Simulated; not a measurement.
# Be2Se2, PBE: a self-consistent calculation at fixed positions

Program: an electronic-structure code (development build), plane waves with its own PAW datasets. The cell is a crystal's, with a point defect. It was generated, and needn't be a real material.

## Input

Lengths are in Å, energies in eV and positions fractional. Keys for the starting density, mixing and convergence are left out.

```yaml
crystal:
  lattice:
    - [-2.482691, 5.155331, 2.494144]
    - [2.590405, 0.043633, 2.514593]
    - [2.5638, 2.583101, 0.070238]
  atoms:
    - { symbol: Be, position: [0.016266, 0.981835, 0.972156] }
    - { symbol: Se, position: [0.4901, 0.454659, 0.995696] }
    - { symbol: Be, position: [0.123152, 0.352661, 0.246237] }
    - { symbol: Se, position: [0.608289, 0.862182, 0.277654] }
kpoints:
  mp_grid: { grid: [3, 6, 6], shift: [0.0, 0.0, 0.0] }
magnetization:
  spin_polarized: false
scf:
  occupations: { method: fermi_dirac }
  lower_state_search: "off"
hamiltonian:
  pseudopotentials: { kind: paw }
  xc: pbe
basis:
  ecutwfc: 420
```

## Result

- Free energy: -11116.8580 eV per cell, -2779.2145 eV per atom (its zero depends on the PAW datasets)
- Energy extrapolated to zero smearing: -11116.8315 eV per cell
- Valence electrons: 36
- k-points at the start of the run: 56
- Spin: not polarised

Electrons near each atom are the smooth valence density's integral over a sphere (radii in Å: Be 1.31, Se 1.40). The spheres may overlap, only waves up to 11 Å⁻¹ are summed, and the values aren't ionic charges.

| Atom | Electrons |
|---|---|
| Be 1 | 1.72 |
| Se 2 | 15.97 |
| Be 3 | 1.95 |
| Se 4 | 15.91 |

Long-wave Fourier components of the smooth valence density, as its integral over the cell times exp(-iG·r), in electrons:

| h k l | d, Å | Re | Im |
|---|---|---|---|
| 1 0 0 | 5.806 | -22.6 | 6.83 |
| 0 1 1 | 3.111 | -3.43 | -11.4 |
| 1 0 1 | 3.064 | -2.52 | 5.87 |
| 0 1 0 | 3.005 | -3.20 | 4.84 |
| 1 1 1 | 2.987 | 10.4 | 15.4 |
| 1 -1 0 | 2.919 | 10.6 | 8.67 |
| 2 0 0 | 2.903 | 13.3 | -9.72 |
| 0 0 1 | 2.877 | 9.11 | -10.5 |
| 2 0 1 | 2.569 | -0.14 | 1.11 |
| 1 -1 -1 | 2.549 | -0.18 | -4.55 |
| 1 1 0 | 2.473 | -0.42 | 1.42 |
| 2 1 1 | 2.356 | -13.5 | -10.8 |
| 2 -1 0 | 2.336 | -14.2 | -5.70 |
| 1 0 -1 | 2.267 | -12.9 | -8.00 |

This state isn't known to be the ground state.
